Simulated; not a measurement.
# B8Ir6Sc, PBE: a self-consistent calculation at fixed positions

Program: an electronic-structure code (development build), plane waves with its own PAW datasets. The cell is a crystal's, with a point defect. It was generated, and needn't be a real material.

## Input

Lengths are in Å, energies in eV and positions fractional. Keys for the starting density, mixing and convergence are left out.

```yaml
crystal:
  lattice:
    - [7.963984, 0.019179, 0.16448]
    - [-3.965383, 6.528236, -0.013329]
    - [0.074728, 0.036152, 3.485669]
  atoms:
    - { symbol: B, position: [0.425103, 0.424933, 0.228585] }
    - { symbol: B, position: [0.96589, 0.409863, 0.769122] }
    - { symbol: B, position: [0.540789, 0.93094, 0.232433] }
    - { symbol: B, position: [0.628046, 0.57197, 0.742122] }
    - { symbol: B, position: [0.075351, 0.574299, 0.192816] }
    - { symbol: B, position: [0.455943, 0.045198, 0.759758] }
    - { symbol: Ir, position: [0.086948, 0.338347, 0.261648] }
    - { symbol: Ir, position: [0.778288, 0.097941, 0.797902] }
    - { symbol: Ir, position: [0.643701, 0.762677, 0.189355] }
    - { symbol: Ir, position: [0.925095, 0.700289, 0.75867] }
    - { symbol: Ir, position: [0.258255, 0.944676, 0.273871] }
    - { symbol: Ir, position: [0.3121, 0.241892, 0.836287] }
    - { symbol: Sc, position: [0.35053, 0.663534, 0.737444] }
    - { symbol: B, position: [0.015004, 0.986027, 0.010614] }
    - { symbol: B, position: [0.992796, 0.984808, 0.50998] }
kpoints:
  mp_grid: { grid: [3, 3, 5], shift: [0.5, 0.0, 0.0] }
magnetization:
  spin_polarized: false
scf:
  occupations: { method: gaussian, width: 0.1839 }
  lower_state_search: "off"
hamiltonian:
  pseudopotentials: { kind: paw }
  xc: pbe
basis:
  ecutwfc: 420
```

## Result

- Free energy: -74993.7915 eV per cell, -4999.5861 eV per atom (its zero depends on the PAW datasets)
- Energy extrapolated to zero smearing: -74993.7568 eV per cell
- Valence electrons: 137
- k-points at the start of the run: 23
- Spin: not polarised

Electrons near each atom are the smooth valence density's integral over a sphere (radii in Å: B 1.15, Ir 1.40, Sc 1.40). The spheres may overlap, only waves up to 11 Å⁻¹ are summed, and the values aren't ionic charges.

| Atom | Electrons |
|---|---|
| B 1 | 3.19 |
| B 2 | 3.11 |
| B 3 | 3.32 |
| B 4 | 2.95 |
| B 5 | 3.18 |
| B 6 | 2.77 |
| Ir 7 | 16.48 |
| Ir 8 | 16.17 |
| Ir 9 | 16.60 |
| Ir 10 | 16.20 |
| Ir 11 | 16.22 |
| Ir 12 | 16.47 |
| Sc 13 | 9.87 |
| B 14 | 3.29 |
| B 15 | 3.14 |

Long-wave Fourier components of the smooth valence density, as its integral over the cell times exp(-iG·r), in electrons:

| h k l | d, Å | Re | Im |
|---|---|---|---|
| 1 0 0 | 6.811 | 8.34 | -11.2 |
| 1 -1 0 | 6.785 | 11.9 | 12.3 |
| 0 1 0 | 6.537 | 11.7 | 6.61 |
| 2 -1 0 | 3.979 | -23.1 | -4.15 |
| 1 1 0 | 3.829 | -21.6 | -3.47 |
| 1 -2 0 | 3.815 | -17.6 | -6.71 |
| 0 0 1 | 3.483 | 12.3 | 5.91 |
| 2 0 0 | 3.405 | -13.2 | 6.82 |
| 2 -2 0 | 3.393 | -23.9 | -9.70 |
| 0 2 0 | 3.268 | -17.6 | -4.04 |
| 1 0 1 | 3.161 | -14.4 | 5.15 |
| 1 -1 1 | 3.131 | 14.7 | 2.58 |
| 0 1 1 | 3.101 | 6.11 | -5.94 |
| 1 -1 -1 | 3.067 | -1.48 | 2.75 |

This state isn't known to be the ground state.
